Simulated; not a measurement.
# SiFe2V, a composed functional: a self-consistent calculation at fixed positions

Program: an electronic-structure code (development build), plane waves with its own PAW datasets. The cell matches entry 1539793 of the Crystallography Open Database, at 1.044 times its volume per atom.

## Input

Lengths are in Å, energies in eV and positions fractional. Keys for the starting density, mixing and convergence are left out.

```yaml
crystal:
  lattice:
    - [0.0, 2.855722, 2.855722]
    - [2.855722, 0.0, 2.855722]
    - [2.855722, 2.855722, 0.0]
  atoms:
    - { symbol: Si, position: [0.5, 0.5, 0.5] }
    - { symbol: Fe, position: [0.25, 0.25, 0.25] }
    - { symbol: Fe, position: [0.75, 0.75, 0.75] }
    - { symbol: V, position: [0.0, 0.0, 0.0] }
kpoints:
  mp_grid: { grid: [6, 6, 6], shift: [0.0, 0.0, 0.0] }
magnetization:
  spin_polarized: false
scf:
  occupations: { method: gaussian, width: 0.0149 }
  lower_state_search: "off"
hamiltonian:
  pseudopotentials: { kind: paw }
  xc: { exchange: { slater: 0.25, rpbe: 0.75 }, correlation: pbe }
basis:
  ecutwfc: 420
```

## Result

- Free energy: -12450.4321 eV per cell, -3112.6080 eV per atom (its zero depends on the PAW datasets)
- Energy extrapolated to zero smearing: -12450.4312 eV per cell
- Valence electrons: 49
- k-points at the start of the run: 16
- Spin: not polarised

Electrons near each atom are the smooth valence density's integral over a sphere (radii in Å: Si 1.40, Fe 1.40, V 1.40). The spheres may overlap, only waves up to 11 Å⁻¹ are summed, and the values aren't ionic charges.

| Atom | Electrons |
|---|---|
| Si 1 | 3.83 |
| Fe 2 | 16.20 |
| Fe 3 | 16.20 |
| V 4 | 12.63 |

Long-wave Fourier components of the smooth valence density, as its integral over the cell times exp(-iG·r), in electrons:

| h k l | d, Å | Re | Im |
|---|---|---|---|
| 0 0 1 | 3.297 | 7.53 | 0.00 |
| 0 1 0 | 3.297 | 7.53 | 0.00 |
| 1 0 0 | 3.297 | 7.53 | 0.00 |
| 1 1 1 | 3.297 | 7.53 | 0.00 |
| 0 1 1 | 2.856 | -13.4 | 0.00 |
| 1 0 1 | 2.856 | -13.4 | 0.00 |
| 1 1 0 | 2.856 | -13.4 | 0.00 |
| 0 1 -1 | 2.019 | 22.6 | 0.00 |
| 1 0 -1 | 2.019 | 22.6 | 0.00 |
| 1 1 2 | 2.019 | 22.6 | 0.00 |
| 1 -1 0 | 2.019 | 22.6 | 0.00 |
| 1 2 1 | 2.019 | 22.6 | 0.00 |
| 2 1 1 | 2.019 | 22.6 | 0.00 |
| 0 1 2 | 1.722 | 4.79 | 0.00 |

This state isn't known to be the ground state.
